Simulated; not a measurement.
# PbN3Zr, r2SCAN with spin-orbit coupling: a self-consistent calculation at fixed positions

Program: an electronic-structure code (development build), plane waves with its own PAW datasets. The cell is a known structure type with other elements put in, at an estimated volume. It was generated, and needn't be a real material.

## Input

Lengths are in Å, energies in eV and positions fractional. Keys for the starting density, mixing and convergence are left out.

```yaml
crystal:
  lattice:
    - [2.909483, 2.912941, 0.0]
    - [2.909483, -2.912941, 0.0]
    - [0.0, 0.0, -4.084144]
  atoms:
    - { symbol: Pb, position: [0.0, 0.0, 0.0] }
    - { symbol: "N", position: [0.482, 0.038, 0.5] }
    - { symbol: "N", position: [0.962, 0.518, 0.5] }
    - { symbol: "N", position: [0.48, 0.52, 0.0] }
    - { symbol: Zr, position: [0.469, 0.531, 0.5] }
kpoints:
  mp_grid: { grid: [5, 5, 5], shift: [0.0, 0.0, 0.5] }
magnetization:
  noncollinear: true
  spin_orbit: true
scf:
  occupations: { method: fermi_dirac }
hamiltonian:
  pseudopotentials: { kind: paw_fr }
  xc: r2scan
basis:
  ecutwfc: 500
```

## Result

- Free energy: -17229.1401 eV per cell, -3445.8280 eV per atom (its zero depends on the PAW datasets)
- Energy extrapolated to zero smearing: -17229.0622 eV per cell
- Valence electrons: 41
- k-points at the start of the run: 27
- Spin: spinor wavefunctions, with every site's spin moment under 0.01 μB

Electrons near each atom are the smooth valence density's integral over a sphere (radii in Å: Pb 1.40, N 1.02, Zr 1.40). The spheres may overlap, only waves up to 11 Å⁻¹ are summed, and the values aren't ionic charges.

| Atom | Electrons |
|---|---|
| Pb 1 | 11.80 |
| N 2 | 4.76 |
| N 3 | 4.76 |
| N 4 | 4.78 |
| Zr 5 | 10.99 |

Long-wave Fourier components of the smooth valence density, as its integral over the cell times exp(-iG·r), in electrons:

| h k l | d, Å | Re | Im |
|---|---|---|---|
| 0 1 0 | 4.117 | -2.34 | 1.52 |
| 1 0 0 | 4.117 | -2.34 | -1.52 |
| 0 0 1 | 4.084 | -2.42 | 0.00 |
| 1 -1 0 | 2.913 | 9.51 | 0.72 |
| 1 1 0 | 2.909 | 9.66 | 0.00 |
| 0 1 1 | 2.900 | 9.55 | -0.28 |
| 0 1 -1 | 2.900 | 9.55 | -0.28 |
| 1 0 1 | 2.900 | 9.55 | 0.28 |
| 1 0 -1 | 2.900 | 9.55 | 0.28 |
| 1 -1 1 | 2.372 | 9.19 | 0.87 |
| 1 -1 -1 | 2.372 | 9.19 | 0.87 |
| 1 1 1 | 2.370 | 9.24 | 0.00 |
| 1 1 -1 | 2.370 | 9.24 | 0.00 |
| 0 2 0 | 2.058 | 13.8 | -3.32 |

A later search on this cell and these settings reached a state 80 meV per atom lower, so the state above isn't the ground state.
